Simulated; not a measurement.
# O2Er2I2, PBE +U: a self-consistent calculation at fixed positions

Program: an electronic-structure code (development build), plane waves with its own PAW datasets. The cell is a known structure type with other elements put in, at an estimated volume. It was generated, and needn't be a real material.

## Input

Lengths are in Å, energies in eV and positions fractional. Keys for the starting density, mixing and convergence are left out.

```yaml
crystal:
  lattice:
    - [4.098453, 0.0, 0.0]
    - [0.0, 4.098453, 0.0]
    - [0.0, 0.0, 9.300687]
  atoms:
    - { symbol: O, position: [0.0, 0.0, 0.0] }
    - { symbol: O, position: [0.5, 0.5, 0.0] }
    - { symbol: Er, position: [0.0, 0.5, 0.1311], spin: -3.0 }
    - { symbol: Er, position: [0.5, 0.0, 0.8689], spin: 3.0 }
    - { symbol: I, position: [0.0, 0.5, 0.6699] }
    - { symbol: I, position: [0.5, 0.0, 0.3301] }
kpoints:
  mp_grid: { grid: [5, 5, 2], shift: [0.0, 0.0, 0.5] }
magnetization:
  spin_polarized: true
scf:
  occupations: { method: fermi_dirac }
hamiltonian:
  pseudopotentials: { kind: paw }
  xc: pbe
  hubbard:
    projectors: all-electron-ortho-atomic
    sites: [{ species: Er, l: f, u_eff: 6.11 }]
    double_counting: amf
basis:
  ecutwfc: 420
```

## Result

- Free energy: -40355.1145 eV per cell, -6725.8524 eV per atom (its zero depends on the PAW datasets)
- Energy extrapolated to zero smearing: -40355.1145 eV per cell
- Valence electrons: 90
- k-points at the start of the run: 25 (the crystal's symmetry wasn't imposed)
- Spin: collinear
- Total spin moment of the cell: about 0.0 μB

Electrons near each atom are the smooth valence density's integral over a sphere (radii in Å: O 0.95, Er 1.40, I 1.40). The spheres may overlap, only waves up to 11 Å⁻¹ are summed, and the values aren't ionic charges. The spin moments are the program's own, from other spheres that don't overlap.

| Atom | Electrons | Spin moment, μB |
|---|---|---|
| O 1 | 5.64 | 0.00 |
| O 2 | 5.64 | 0.00 |
| Er 3 | 19.64 | -0.99 |
| Er 4 | 19.64 | 0.99 |
| I 5 | 15.11 | 0.00 |
| I 6 | 15.11 | 0.00 |

Long-wave Fourier components of the smooth valence density, as the integral over the cell of the density times exp(-iG·r), in electrons:

| h k l | d, Å | Re | Im |
|---|---|---|---|
| 0 0 1 | 9.301 | 24.5 | 0.00 |
| 0 0 2 | 4.650 | -6.00 | 0.00 |
| 0 1 1 | 3.751 | 0.00 | 2.66 |
| 0 1 -1 | 3.751 | 0.00 | -2.67 |
| 1 0 1 | 3.751 | 0.00 | -2.67 |
| 1 0 -1 | 3.751 | 0.00 | 2.67 |
| 0 0 3 | 3.100 | 7.06 | 0.00 |
| 0 1 2 | 3.075 | 0.00 | 46.5 |
| 0 1 -2 | 3.075 | 0.00 | -46.5 |
| 1 0 2 | 3.075 | 0.00 | -46.5 |
| 1 0 -2 | 3.075 | 0.00 | 46.5 |
| 1 1 0 | 2.898 | -38.6 | 0.00 |
| 1 -1 0 | 2.898 | -38.6 | 0.00 |
| 1 1 1 | 2.767 | -0.80 | 0.00 |

This state isn't known to be the ground state. An open f shell has many self-consistent states, and a run often ends in a higher one.
